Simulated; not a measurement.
# PbCoF3, a composed functional: a self-consistent calculation at fixed positions

Program: an electronic-structure code (development build), plane waves with its own PAW datasets. The cell is a known structure type with other elements put in, at an estimated volume. It was generated, and needn't be a real material.

## Input

Lengths are in Å, energies in eV and positions fractional. Keys for the starting density, mixing and convergence are left out.

```yaml
crystal:
  lattice:
    - [4.03971261, 0.0, 0.0]
    - [0.0, 4.03971261, 0.0]
    - [0.0, 0.0, 4.03971261]
  atoms:
    - { symbol: Pb, position: [0.0, 0.0, 0.0] }
    - { symbol: Co, position: [0.5, 0.5, 0.5] }
    - { symbol: F, position: [0.5, 0.5, 0.0] }
    - { symbol: F, position: [0.5, 0.0, 0.5] }
    - { symbol: F, position: [0.0, 0.5, 0.5] }
kpoints:
  mp_grid: { grid: [5, 5, 5], shift: [0.5, 0.5, 0.5] }
magnetization:
  spin_polarized: false
scf:
  occupations: { method: fermi_dirac, width: 0.0962 }
  lower_state_search: "off"
hamiltonian:
  pseudopotentials: { kind: paw }
  xc:
    exchange: { pbe: { weight: 1.0, kappa: 0.88, mu: 0.2237 } }
    correlation: pbe
basis:
  ecutwfc: 420
```

## Result

- Free energy: -19470.4820 eV per cell, -3894.0964 eV per atom (its zero depends on the PAW datasets)
- Energy extrapolated to zero smearing: -19470.4289 eV per cell
- Valence electrons: 52
- k-points at the start of the run: 10
- Spin: not polarised

Electrons near each atom are the smooth valence density's integral over a sphere (radii in Å: Pb 1.40, Co 1.39, F 0.96). The spheres may overlap, only waves up to 11 Å⁻¹ are summed, and the values aren't ionic charges.

| Atom | Electrons |
|---|---|
| Pb 1 | 11.74 |
| Co 2 | 16.91 |
| F 3 | 6.70 |
| F 4 | 6.70 |
| F 5 | 6.70 |

Long-wave Fourier components of the smooth valence density, as its integral over the cell times exp(-iG·r), in electrons:

| h k l | d, Å | Re | Im |
|---|---|---|---|
| 0 0 1 | 4.040 | -10.8 | 0.00 |
| 0 1 0 | 4.040 | -10.8 | 0.00 |
| 1 0 0 | 4.040 | -10.8 | 0.00 |
| 0 1 1 | 2.857 | 14.0 | 0.00 |
| 0 1 -1 | 2.857 | 14.0 | 0.00 |
| 1 0 1 | 2.857 | 14.0 | 0.00 |
| 1 0 -1 | 2.857 | 14.0 | 0.00 |
| 1 1 0 | 2.857 | 14.0 | 0.00 |
| 1 -1 0 | 2.857 | 14.0 | 0.00 |
| 1 1 1 | 2.332 | 8.45 | 0.00 |
| 1 1 -1 | 2.332 | 8.45 | 0.00 |
| 1 -1 1 | 2.332 | 8.45 | 0.00 |
| 1 -1 -1 | 2.332 | 8.45 | 0.00 |
| 0 0 2 | 2.020 | 26.1 | 0.00 |

This state isn't known to be the ground state.
